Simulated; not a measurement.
# Ce3As4Rh4, r2SCAN +U: a self-consistent calculation at fixed positions

Program: an electronic-structure code (development build), plane waves with its own PAW datasets. The cell is a crystal's, with a point defect. It was generated, and needn't be a real material.

## Input

Lengths are in Å, energies in eV and positions fractional. Keys for the starting density, mixing and convergence are left out.

```yaml
crystal:
  lattice:
    - [7.612512, 0.011637, 0.00552]
    - [0.006653, 4.355369, -0.004585]
    - [0.005396, -0.007838, 7.470167]
  atoms:
    - { symbol: Ce, position: [0.029715, 0.274898, 0.698568] }
    - { symbol: Ce, position: [0.474315, 0.744379, 0.249871] }
    - { symbol: Ce, position: [0.483544, 0.266658, 0.804353] }
    - { symbol: As, position: [0.245644, 0.277456, 0.088017] }
    - { symbol: As, position: [0.286322, 0.754179, 0.596911] }
    - { symbol: As, position: [0.726706, 0.290495, 0.396463] }
    - { symbol: As, position: [0.758731, 0.740137, 0.905465] }
    - { symbol: Rh, position: [0.308153, 0.217631, 0.419874] }
    - { symbol: Rh, position: [0.221369, 0.745451, 0.926272] }
    - { symbol: Rh, position: [0.764467, 0.252679, 0.087728] }
    - { symbol: Rh, position: [0.73379, 0.778646, 0.586901] }
kpoints:
  mp_grid: { grid: [3, 4, 3], shift: [0.5, 0.0, 0.5] }
magnetization:
  spin_polarized: false
scf:
  occupations: { method: fermi_dirac, width: 0.0101 }
hamiltonian:
  pseudopotentials: { kind: paw }
  xc: r2scan
  hubbard:
    projectors: all-electron-ortho-atomic
    sites:
      - { species: Ce, l: f, u_eff: 5.23 }
      - { species: Rh, l: d, u_eff: 1.22 }
basis:
  ecutwfc: 500
```

## Result

- Free energy: -64887.4987 eV per cell, -5898.8635 eV per atom (its zero depends on the PAW datasets)
- Energy extrapolated to zero smearing: -64887.4971 eV per cell
- Valence electrons: 164
- k-points at the start of the run: 19
- Spin: not polarised

Electrons near each atom are the smooth valence density's integral over a sphere (radii in Å: Ce 1.40, As 1.40, Rh 1.40). The spheres may overlap, only waves up to 11 Å⁻¹ are summed, and the values aren't ionic charges.

| Atom | Electrons |
|---|---|
| Ce 1 | 9.21 |
| Ce 2 | 9.28 |
| Ce 3 | 9.28 |
| As 4 | 14.36 |
| As 5 | 14.38 |
| As 6 | 14.23 |
| As 7 | 14.23 |
| Rh 8 | 16.48 |
| Rh 9 | 16.42 |
| Rh 10 | 16.31 |
| Rh 11 | 16.31 |

Eigenvalues of the Hubbard occupation matrices (for one spin):

- Ce 1 4f: 0.01 0.01 0.01 0.01 0.01 0.02 0.38
- Ce 2 4f: 0.01 0.01 0.02 0.02 0.04 0.04 0.24
- Ce 3 4f: 0.01 0.01 0.01 0.02 0.02 0.03 0.30
- Rh 8 4d: 0.79 0.82 0.83 0.88 0.89
- Rh 9 4d: 0.80 0.81 0.84 0.87 0.89
- Rh 10 4d: 0.78 0.80 0.85 0.88 0.90
- Rh 11 4d: 0.81 0.82 0.85 0.87 0.88

Long-wave Fourier components of the smooth valence density, as its integral over the cell times exp(-iG·r), in electrons:

| h k l | d, Å | Re | Im |
|---|---|---|---|
| 1 0 0 | 7.612 | -17.1 | -3.23 |
| 0 0 1 | 7.470 | 1.34 | 8.20 |
| 1 0 1 | 5.336 | 10.4 | 9.24 |
| 1 0 -1 | 5.328 | 6.81 | -11.0 |
| 0 1 0 | 4.355 | -3.22 | -6.41 |
| 2 0 0 | 3.806 | -72.5 | 7.14 |
| 1 1 0 | 3.785 | -1.35 | -3.85 |
| 1 -1 0 | 3.775 | -0.69 | 0.61 |
| 0 1 -1 | 3.766 | 27.7 | -1.28 |
| 0 1 1 | 3.759 | -37.4 | 0.93 |
| 0 0 2 | 3.735 | 26.3 | -0.85 |
| 2 0 1 | 3.393 | 1.02 | -2.51 |
| 2 0 -1 | 3.389 | -8.82 | -10.9 |
| 1 1 -1 | 3.378 | 10.9 | 11.8 |

This state isn't known to be the ground state.
